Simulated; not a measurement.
# O6TaYSr2, PBE: a self-consistent calculation at fixed positions

Program: an electronic-structure code (development build), plane waves with its own PAW datasets. The cell is a known structure type with other elements put in, at an estimated volume. It was generated, and needn't be a real material.

## Input

Lengths are in Å, energies in eV and positions fractional. Keys for the starting density, mixing and convergence are left out.

```yaml
crystal:
  lattice:
    - [0.0, 5.798648, 0.0]
    - [5.798648, 0.0, 0.0]
    - [2.899324, 2.899324, -4.112389]
  atoms:
    - { symbol: O, position: [0.278, 0.242, 0.0] }
    - { symbol: O, position: [0.242, 0.722, 0.0] }
    - { symbol: O, position: [0.722, 0.758, 0.0] }
    - { symbol: O, position: [0.758, 0.278, 0.0] }
    - { symbol: Ta, position: [0.5, 0.5, 0.0] }
    - { symbol: O, position: [0.269, 0.269, 0.462] }
    - { symbol: O, position: [0.731, 0.731, 0.538] }
    - { symbol: "Y", position: [0.0, 0.0, 0.0] }
    - { symbol: Sr, position: [0.75, 0.25, 0.5] }
    - { symbol: Sr, position: [0.25, 0.75, 0.5] }
kpoints:
  mp_grid: { grid: [4, 4, 5], shift: [0.5, 0.5, 0.5] }
magnetization:
  spin_polarized: false
scf:
  occupations: { method: cold, width: 0.1316 }
  lower_state_search: "off"
hamiltonian:
  pseudopotentials: { kind: paw }
  xc: pbe
basis:
  ecutwfc: 420
```

## Result

- Free energy: -24289.9492 eV per cell, -2428.9949 eV per atom (its zero depends on the PAW datasets)
- Energy extrapolated to zero smearing: -24289.9492 eV per cell
- Valence electrons: 80
- k-points at the start of the run: 40
- Spin: not polarised

Electrons near each atom are the smooth valence density's integral over a sphere (radii in Å: O 0.95, Ta 1.40, Y 1.40, Sr 1.40). The spheres may overlap, only waves up to 11 Å⁻¹ are summed, and the values aren't ionic charges.

| Atom | Electrons |
|---|---|
| O 1 | 5.77 |
| O 2 | 5.77 |
| O 3 | 5.77 |
| O 4 | 5.77 |
| Ta 5 | 12.32 |
| O 6 | 5.79 |
| O 7 | 5.79 |
| Y 8 | 9.45 |
| Sr 9 | 7.98 |
| Sr 10 | 7.98 |

Long-wave Fourier components of the smooth valence density, as its integral over the cell times exp(-iG·r), in electrons:

| h k l | d, Å | Re | Im |
|---|---|---|---|
| 0 1 0 | 4.739 | -4.23 | 0.00 |
| 0 1 1 | 4.739 | -4.23 | 0.00 |
| 1 0 0 | 4.739 | -4.23 | 0.00 |
| 1 0 1 | 4.739 | -4.23 | 0.00 |
| 0 0 1 | 4.112 | 14.1 | 0.00 |
| 1 1 1 | 4.100 | 13.5 | 0.00 |
| 1 -1 0 | 4.100 | 13.5 | 0.00 |
| 1 1 0 | 2.904 | 11.4 | 0.00 |
| 1 1 2 | 2.904 | 11.4 | 0.00 |
| 1 -1 1 | 2.904 | 11.4 | 0.00 |
| 1 -1 -1 | 2.904 | 11.4 | 0.00 |
| 0 2 1 | 2.899 | 11.9 | 0.00 |
| 2 0 1 | 2.899 | 11.9 | 0.00 |
| 0 1 2 | 2.478 | 0.95 | 0.00 |

This state isn't known to be the ground state.
